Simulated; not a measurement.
# Na2O6Fe4, PBE +U: a self-consistent calculation at fixed positions

Program: an electronic-structure code (development build), plane waves with its own PAW datasets. The cell matches entry 1529899 of the Crystallography Open Database, at 0.985 times its volume per atom.

## Input

Lengths are in Å, energies in eV and positions fractional. Keys for the starting density, mixing and convergence are left out.

```yaml
crystal:
  lattice:
    - [3.03178974, 0.0, 7.73917315]
    - [-1.51589487, 2.62560753, 0.0]
    - [3.03178974, 0.0, -7.73917315]
  atoms:
    - { symbol: Na, position: [0.25, 0.0, 0.75] }
    - { symbol: Na, position: [0.75, 0.0, 0.25] }
    - { symbol: O, position: [0.499165, 0.66667, 0.834165] }
    - { symbol: O, position: [0.999165, 0.66667, 0.334165] }
    - { symbol: O, position: [0.000835, 0.33333, 0.665835] }
    - { symbol: O, position: [0.500835, 0.33333, 0.165835] }
    - { symbol: O, position: [0.0, 0.0, 0.0] }
    - { symbol: O, position: [0.5, 0.0, 0.5] }
    - { symbol: Fe, position: [0.249015, 0.66667, 0.084315], spin: 4.0 }
    - { symbol: Fe, position: [0.749015, 0.66667, 0.584315], spin: 4.0 }
    - { symbol: Fe, position: [0.250985, 0.33333, 0.415685], spin: 4.0 }
    - { symbol: Fe, position: [0.750985, 0.33333, 0.915685], spin: -4.0 }
kpoints:
  mp_grid: { grid: [4, 7, 4], shift: [0.5, 0.5, 0.5] }
magnetization:
  spin_polarized: true
scf:
  occupations: { method: fermi_dirac }
hamiltonian:
  pseudopotentials: { kind: paw }
  xc: pbe
  hubbard:
    projectors: all-electron-ortho-atomic
    sites: [{ species: Fe, l: d, u: 7.28, j: 0.8 }]
basis:
  ecutwfc: 420
```

## Result

- Free energy: -24288.5189 eV per cell, -2024.0432 eV per atom (its zero depends on the PAW datasets)
- Energy extrapolated to zero smearing: -24288.4532 eV per cell
- Valence electrons: 118
- k-points at the start of the run: 56
- Spin: collinear
- Total spin moment of the cell: about 6.0 μB

Electrons near each atom are the smooth valence density's integral over a sphere (radii in Å: Na 1.40, O 0.95, Fe 1.40). The spheres may overlap, only waves up to 11 Å⁻¹ are summed, and the values aren't ionic charges. The spin moments are the program's own, from other spheres that don't overlap.

| Atom | Electrons | Spin moment, μB |
|---|---|---|
| Na 1 | 8.98 | -0.01 |
| Na 2 | 9.00 | 0.00 |
| O 3 | 5.63 | -0.31 |
| O 4 | 5.63 | -0.20 |
| O 5 | 5.62 | -0.19 |
| O 6 | 5.61 | -0.22 |
| O 7 | 5.72 | -0.08 |
| O 8 | 5.73 | 0.01 |
| Fe 9 | 15.34 | 3.44 |
| Fe 10 | 15.33 | 3.43 |
| Fe 11 | 15.36 | 3.45 |
| Fe 12 | 15.17 | -3.92 |

Long-wave Fourier components of the smooth valence density, as its integral over the cell times exp(-iG·r), in electrons:

| h k l | d, Å | Re | Im |
|---|---|---|---|
| 1 0 -1 | 7.739 | 13.2 | -0.07 |
| 0 0 1 | 4.973 | -0.12 | -0.09 |
| 1 0 0 | 4.973 | 0.01 | -0.11 |
| 2 0 -2 | 3.870 | -9.29 | -0.15 |
| 1 0 -2 | 3.680 | -0.15 | -0.11 |
| 2 0 -1 | 3.680 | 0.11 | -0.08 |
| 0 1 -1 | 2.975 | 0.18 | 0.07 |
| 1 -1 0 | 2.975 | 0.07 | 0.10 |
| 2 0 -3 | 2.667 | -0.01 | -0.21 |
| 3 0 -2 | 2.667 | 0.16 | 0.08 |
| 1 -1 1 | 2.626 | -8.18 | 0.09 |
| 0 1 0 | 2.626 | -8.19 | 0.11 |
| 1 0 1 | 2.626 | -8.13 | -0.07 |
| 1 1 -2 | 2.614 | 0.00 | 0.10 |

This state isn't known to be the ground state.
